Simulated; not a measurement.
# Lu2PbSiS4, a composed functional: a self-consistent calculation at fixed positions

Program: an electronic-structure code (development build), plane waves with its own PAW datasets. The cell is a known structure type with other elements put in, then strained and with its atoms displaced. It was generated, and needn't be a real material.

## Input

Lengths are in Å, energies in eV and positions fractional. Keys for the starting density, mixing and convergence are left out.

```yaml
crystal:
  lattice:
    - [-3.37553, 3.470522, 4.1129]
    - [3.417133, -3.406836, 4.094448]
    - [3.467218, 3.498524, -4.059685]
  atoms:
    - { symbol: Lu, position: [0.784372, 0.240171, 0.529168] }
    - { symbol: Lu, position: [0.262819, 0.761339, 0.543215] }
    - { symbol: Pb, position: [0.502122, 0.489858, 0.01697] }
    - { symbol: Si, position: [0.982463, 0.970852, 0.994926] }
    - { symbol: S, position: [0.364643, 0.382631, 0.413103] }
    - { symbol: S, position: [0.685739, 0.062418, 0.050352] }
    - { symbol: S, position: [0.926368, 0.910604, 0.568184] }
    - { symbol: S, position: [0.035094, 0.611075, 0.000364] }
kpoints:
  mp_grid: { grid: [4, 4, 4], shift: [0.5, 0.5, 0.5] }
magnetization:
  spin_polarized: false
scf:
  occupations: { method: fermi_dirac }
  lower_state_search: "off"
hamiltonian:
  pseudopotentials: { kind: paw }
  xc: { exchange: pbe, correlation: vwn5 }
total_charge: -1
basis:
  ecutwfc: 420
```

## Result

- Free energy: -45958.6199 eV per cell, -5744.8275 eV per atom (its zero depends on the PAW datasets)
- Energy extrapolated to zero smearing: -45958.5472 eV per cell
- Valence electrons: 93
- k-points at the start of the run: 32
- Spin: not polarised

Electrons near each atom are the smooth valence density's integral over a sphere (radii in Å: Lu 1.40, Pb 1.40, Si 1.40, S 1.32). The spheres may overlap, only waves up to 11 Å⁻¹ are summed, and the values aren't ionic charges.

| Atom | Electrons |
|---|---|
| Lu 1 | 23.07 |
| Lu 2 | 23.00 |
| Pb 3 | 11.96 |
| Si 4 | 3.37 |
| S 5 | 5.44 |
| S 6 | 5.60 |
| S 7 | 5.58 |
| S 8 | 5.51 |

Long-wave Fourier components of the smooth valence density, as its integral over the cell times exp(-iG·r), in electrons:

| h k l | d, Å | Re | Im |
|---|---|---|---|
| 1 0 0 | 5.351 | -1.83 | 1.80 |
| 0 1 0 | 5.299 | -4.48 | 0.25 |
| 0 1 -1 | 5.272 | -6.23 | -2.05 |
| 1 0 -1 | 5.248 | -10.2 | -0.94 |
| 0 0 1 | 4.962 | -27.4 | 6.61 |
| 1 -1 0 | 4.833 | -26.5 | 6.14 |
| 1 1 -1 | 4.103 | -34.4 | -1.48 |
| 1 -1 1 | 3.483 | 34.4 | -14.1 |
| 1 -1 -1 | 3.441 | 34.1 | 3.37 |
| 1 1 0 | 3.190 | 43.9 | 6.25 |
| 1 1 -2 | 3.135 | 40.4 | 21.5 |
| 2 0 -1 | 3.134 | 43.0 | -11.1 |
| 0 2 -1 | 3.122 | 44.1 | 0.34 |
| 1 0 1 | 2.952 | -6.82 | 5.94 |

This state isn't known to be the ground state.
